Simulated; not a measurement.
# Rh4Ho2, a composed functional: a self-consistent calculation at fixed positions

Program: an electronic-structure code (development build), plane waves with its own PAW datasets. The cell is a known structure type with other elements put in, at an estimated volume. It was generated, and needn't be a real material.

## Input

Lengths are in Å, energies in eV and positions fractional. Keys for the starting density, mixing and convergence are left out.

```yaml
crystal:
  lattice:
    - [0.0, 3.75377, 3.75377]
    - [3.75377, 0.0, 3.75377]
    - [3.75377, 3.75377, 0.0]
  atoms:
    - { symbol: Rh, position: [0.625, 0.625, 0.625] }
    - { symbol: Rh, position: [0.125, 0.625, 0.625] }
    - { symbol: Rh, position: [0.625, 0.625, 0.125] }
    - { symbol: Rh, position: [0.625, 0.125, 0.625] }
    - { symbol: Ho, position: [0.0, 0.0, 0.0] }
    - { symbol: Ho, position: [0.25, 0.25, 0.25] }
kpoints:
  mp_grid: { grid: [4, 4, 4], shift: [0.0, 0.0, 0.0] }
magnetization:
  spin_polarized: false
scf:
  occupations: { method: fermi_dirac }
  lower_state_search: "off"
hamiltonian:
  pseudopotentials: { kind: paw }
  xc: { exchange: { rpw86: 0.41, b88: 0.59 }, correlation: pbe }
basis:
  ecutwfc: 420
```

## Result

- Free energy: -48453.1800 eV per cell, -8075.5300 eV per atom (its zero depends on the PAW datasets)
- Energy extrapolated to zero smearing: -48452.4576 eV per cell
- Valence electrons: 110
- k-points at the start of the run: 8
- Spin: not polarised

Electrons near each atom are the smooth valence density's integral over a sphere (radii in Å: Rh 1.40, Ho 1.40). The spheres may overlap, only waves up to 11 Å⁻¹ are summed, and the values aren't ionic charges.

| Atom | Electrons |
|---|---|
| Rh 1 | 16.40 |
| Rh 2 | 16.40 |
| Rh 3 | 16.40 |
| Rh 4 | 16.40 |
| Ho 5 | 19.05 |
| Ho 6 | 19.05 |

Long-wave Fourier components of the smooth valence density, as its integral over the cell times exp(-iG·r), in electrons:

| h k l | d, Å | Re | Im |
|---|---|---|---|
| 0 0 1 | 4.335 | -2.50 | 2.50 |
| 0 1 0 | 4.335 | -2.50 | 2.50 |
| 1 0 0 | 4.335 | -2.50 | 2.50 |
| 1 1 1 | 4.335 | -2.50 | -2.50 |
| 0 1 -1 | 2.654 | 24.6 | 0.00 |
| 1 0 -1 | 2.654 | 24.6 | 0.00 |
| 1 1 2 | 2.654 | 24.6 | 0.00 |
| 1 2 1 | 2.654 | 24.6 | 0.00 |
| 1 -1 0 | 2.654 | 24.6 | 0.00 |
| 2 1 1 | 2.654 | 24.6 | 0.00 |
| 0 1 2 | 2.264 | 22.0 | 22.0 |
| 0 2 1 | 2.264 | 22.0 | 22.0 |
| 1 0 2 | 2.264 | 22.0 | 22.0 |
| 1 1 -1 | 2.264 | 22.0 | -22.0 |

This state isn't known to be the ground state.
